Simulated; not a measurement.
# K4H4, a composed functional: a self-consistent calculation at fixed positions

Program: an electronic-structure code (development build), plane waves with its own PAW datasets. The cell is strained, with displaced atoms. It was generated, and needn't be a real material.

## Input

Lengths are in Å, energies in eV and positions fractional. Keys for the starting density, mixing and convergence are left out.

```yaml
crystal:
  lattice:
    - [-2.792829, 2.856443, 5.843511]
    - [2.941546, -2.931057, 5.955177]
    - [2.86854, 2.895102, 0.018526]
  atoms:
    - { symbol: K, position: [0.961194, 0.023607, 0.969001] }
    - { symbol: K, position: [0.03426, 0.478986, 0.458115] }
    - { symbol: K, position: [0.538599, 0.985531, 0.388267] }
    - { symbol: K, position: [0.53082, 0.54351, 0.981517] }
    - { symbol: H, position: [0.2228, 0.205607, 0.966484] }
    - { symbol: H, position: [0.265787, 0.779571, 0.527754] }
    - { symbol: H, position: [0.719917, 0.2857, 0.505214] }
    - { symbol: H, position: [0.828803, 0.752353, 0.023738] }
kpoints:
  mp_grid: { grid: [3, 3, 5], shift: [0.0, 0.0, 0.5] }
magnetization:
  spin_polarized: false
scf:
  occupations: { method: fermi_dirac }
  lower_state_search: "off"
hamiltonian:
  pseudopotentials: { kind: paw }
  xc: { exchange: { pbe: 0.84, rpbe: 0.16 }, correlation: pbe }
total_charge: 1
basis:
  ecutwfc: 420
```

## Result

- Free energy: -6219.7448 eV per cell, -777.4681 eV per atom (its zero depends on the PAW datasets)
- Energy extrapolated to zero smearing: -6219.6325 eV per cell
- Valence electrons: 39
- k-points at the start of the run: 23
- Spin: not polarised

Electrons near each atom are the smooth valence density's integral over a sphere (radii in Å: K 1.40, H 0.66). The spheres may overlap, only waves up to 11 Å⁻¹ are summed, and the values aren't ionic charges.

| Atom | Electrons |
|---|---|
| K 1 | 7.82 |
| K 2 | 7.80 |
| K 3 | 7.80 |
| K 4 | 7.80 |
| H 5 | 0.55 |
| H 6 | 0.55 |
| H 7 | 0.57 |
| H 8 | 0.59 |

Long-wave Fourier components of the smooth valence density, as its integral over the cell times exp(-iG·r), in electrons:

| h k l | d, Å | Re | Im |
|---|---|---|---|
| 0 1 0 | 6.789 | 0.52 | 0.67 |
| 1 0 0 | 6.619 | 0.40 | 3.42 |
| 1 1 0 | 5.897 | -0.50 | -1.18 |
| 0 0 1 | 4.075 | 1.53 | -3.50 |
| 1 -1 0 | 4.072 | 0.21 | 6.02 |
| 1 2 0 | 3.579 | 0.61 | 3.99 |
| 2 1 0 | 3.504 | -1.11 | 5.23 |
| 0 1 -1 | 3.498 | 1.19 | 2.86 |
| 1 0 1 | 3.490 | 0.18 | 5.01 |
| 0 1 1 | 3.490 | 1.84 | -0.50 |
| 1 0 -1 | 3.451 | -1.03 | 0.01 |
| 0 2 0 | 3.394 | 17.8 | -1.82 |
| 1 1 1 | 3.367 | 17.8 | 4.03 |
| 1 1 -1 | 3.338 | 15.6 | -9.43 |

This state isn't known to be the ground state.
